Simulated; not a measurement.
# Br5Au2Rb2, r2SCAN: a self-consistent calculation at fixed positions

Program: an electronic-structure code (development build), plane waves with its own PAW datasets. The cell is a crystal's, with a point defect. It was generated, and needn't be a real material.

## Input

Lengths are in Å, energies in eV and positions fractional. Keys for the starting density, mixing and convergence are left out.

```yaml
crystal:
  lattice:
    - [0.004387, 7.355784, -0.003192]
    - [3.225775, -3.678396, 5.583503]
    - [5.421028, 3.683557, -5.562817]
  atoms:
    - { symbol: Br, position: [0.294612, 0.217206, 0.625027] }
    - { symbol: Br, position: [0.719265, 0.781183, 0.365927] }
    - { symbol: Au, position: [0.015113, 0.998, 0.987375] }
    - { symbol: Rb, position: [0.771189, 0.272187, 0.746428] }
    - { symbol: Rb, position: [0.236122, 0.719345, 0.245687] }
    - { symbol: Au, position: [0.508244, 0.508289, 0.496973] }
    - { symbol: Br, position: [0.276046, 0.255591, 0.167055] }
    - { symbol: Br, position: [0.706451, 0.756062, 0.839523] }
    - { symbol: Br, position: [0.794102, 0.247012, 0.166284] }
kpoints:
  mp_grid: { grid: [3, 3, 3], shift: [0.5, 0.5, 0.0] }
magnetization:
  spin_polarized: false
scf:
  occupations: { method: gaussian, width: 0.0145 }
  lower_state_search: "off"
hamiltonian:
  pseudopotentials: { kind: paw }
  xc: r2scan
basis:
  ecutwfc: 500
```

## Result

- Free energy: -46855.0699 eV per cell, -5206.1189 eV per atom (its zero depends on the PAW datasets)
- Energy extrapolated to zero smearing: -46855.0696 eV per cell
- Valence electrons: 91
- k-points at the start of the run: 14
- Spin: not polarised

Electrons near each atom are the smooth valence density's integral over a sphere (radii in Å: Br 1.40, Au 1.40, Rb 1.40). The spheres may overlap, only waves up to 11 Å⁻¹ are summed, and the values aren't ionic charges.

| Atom | Electrons |
|---|---|
| Br 1 | 6.20 |
| Br 2 | 6.28 |
| Au 3 | 17.74 |
| Rb 4 | 7.43 |
| Rb 5 | 7.44 |
| Au 6 | 18.00 |
| Br 7 | 6.10 |
| Br 8 | 6.07 |
| Br 9 | 6.03 |

Long-wave Fourier components of the smooth valence density, as its integral over the cell times exp(-iG·r), in electrons:

| h k l | d, Å | Re | Im |
|---|---|---|---|
| 0 0 1 | 7.475 | 0.94 | -4.69 |
| 0 1 0 | 6.207 | 0.10 | -4.80 |
| 1 -1 1 | 6.142 | -0.59 | 5.20 |
| 1 0 0 | 6.137 | -2.20 | 4.79 |
| 0 1 -1 | 5.574 | 23.9 | -4.90 |
| 1 0 1 | 5.562 | 23.4 | 0.03 |
| 1 -1 0 | 5.556 | 34.3 | 1.05 |
| 0 1 1 | 4.244 | 34.2 | -0.33 |
| 1 -1 2 | 4.210 | 33.9 | 4.05 |
| 1 0 -1 | 4.205 | 38.9 | 0.02 |
| 0 0 2 | 3.737 | 10.6 | -1.20 |
| 1 -2 1 | 3.712 | 33.0 | 0.02 |
| 1 1 0 | 3.711 | 25.3 | -3.40 |
| 1 0 2 | 3.679 | -12.0 | -1.88 |

This state isn't known to be the ground state.
